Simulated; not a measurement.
# Mg2Al2O2C2, PBE: a self-consistent calculation at fixed positions

Program: an electronic-structure code (development build), plane waves with its own PAW datasets. The cell is a known structure type with other elements put in, at an estimated volume. It was generated, and needn't be a real material.

## Input

Lengths are in Å, energies in eV and positions fractional. Keys for the starting density, mixing and convergence are left out.

```yaml
crystal:
  lattice:
    - [1.566822, 2.71381, 0.0]
    - [-1.566822, 2.71381, 0.0]
    - [0.0, -1.809206, 9.649873]
  atoms:
    - { symbol: Mg, position: [0.0, 0.0, 0.0] }
    - { symbol: Mg, position: [0.5, 0.5, 0.5] }
    - { symbol: Al, position: [0.73919, 0.73919, 0.21757] }
    - { symbol: Al, position: [0.26081, 0.26081, 0.78243] }
    - { symbol: O, position: [0.19972, 0.19972, 0.59916] }
    - { symbol: O, position: [0.80028, 0.80028, 0.40084] }
    - { symbol: C, position: [0.61816, 0.61816, 0.85448] }
    - { symbol: C, position: [0.38184, 0.38184, 0.14552] }
kpoints:
  mp_grid: { grid: [7, 7, 2], shift: [0.5, 0.5, 0.5] }
magnetization:
  spin_polarized: false
scf:
  occupations: { method: fermi_dirac }
  lower_state_search: "off"
hamiltonian:
  pseudopotentials: { kind: paw }
  xc: pbe
basis:
  ecutwfc: 420
```

## Result

- Free energy: -6561.2065 eV per cell, -820.1508 eV per atom (its zero depends on the PAW datasets)
- Energy extrapolated to zero smearing: -6561.1223 eV per cell
- Valence electrons: 46
- k-points at the start of the run: 28
- Spin: not polarised

Electrons near each atom are the smooth valence density's integral over a sphere (radii in Å: Mg 1.40, Al 1.40, O 0.95, C 1.06). The spheres may overlap, only waves up to 11 Å⁻¹ are summed, and the values aren't ionic charges.

| Atom | Electrons |
|---|---|
| Mg 1 | 9.59 |
| Mg 2 | 9.90 |
| Al 3 | 3.62 |
| Al 4 | 3.62 |
| O 5 | 5.79 |
| O 6 | 5.79 |
| C 7 | 3.99 |
| C 8 | 3.99 |

Long-wave Fourier components of the smooth valence density, as its integral over the cell times exp(-iG·r), in electrons:

| h k l | d, Å | Re | Im |
|---|---|---|---|
| 0 0 1 | 9.650 | -3.85 | 0.00 |
| 0 0 2 | 4.825 | 15.9 | 0.00 |
| 0 0 3 | 3.217 | -3.00 | 0.00 |
| 1 0 0 | 2.702 | -0.67 | 0.00 |
| 1 1 -1 | 2.702 | -0.67 | 0.00 |
| 0 1 0 | 2.702 | -0.67 | 0.00 |
| 1 0 -1 | 2.667 | 6.53 | 0.00 |
| 1 1 0 | 2.667 | 6.53 | 0.00 |
| 0 1 -1 | 2.667 | 6.53 | 0.00 |
| 0 1 1 | 2.541 | 12.1 | 0.00 |
| 1 0 1 | 2.541 | 12.1 | 0.00 |
| 1 1 -2 | 2.541 | 12.1 | 0.00 |
| 1 1 1 | 2.457 | 10.9 | 0.00 |
| 1 0 -2 | 2.457 | 10.9 | 0.00 |

This state isn't known to be the ground state.
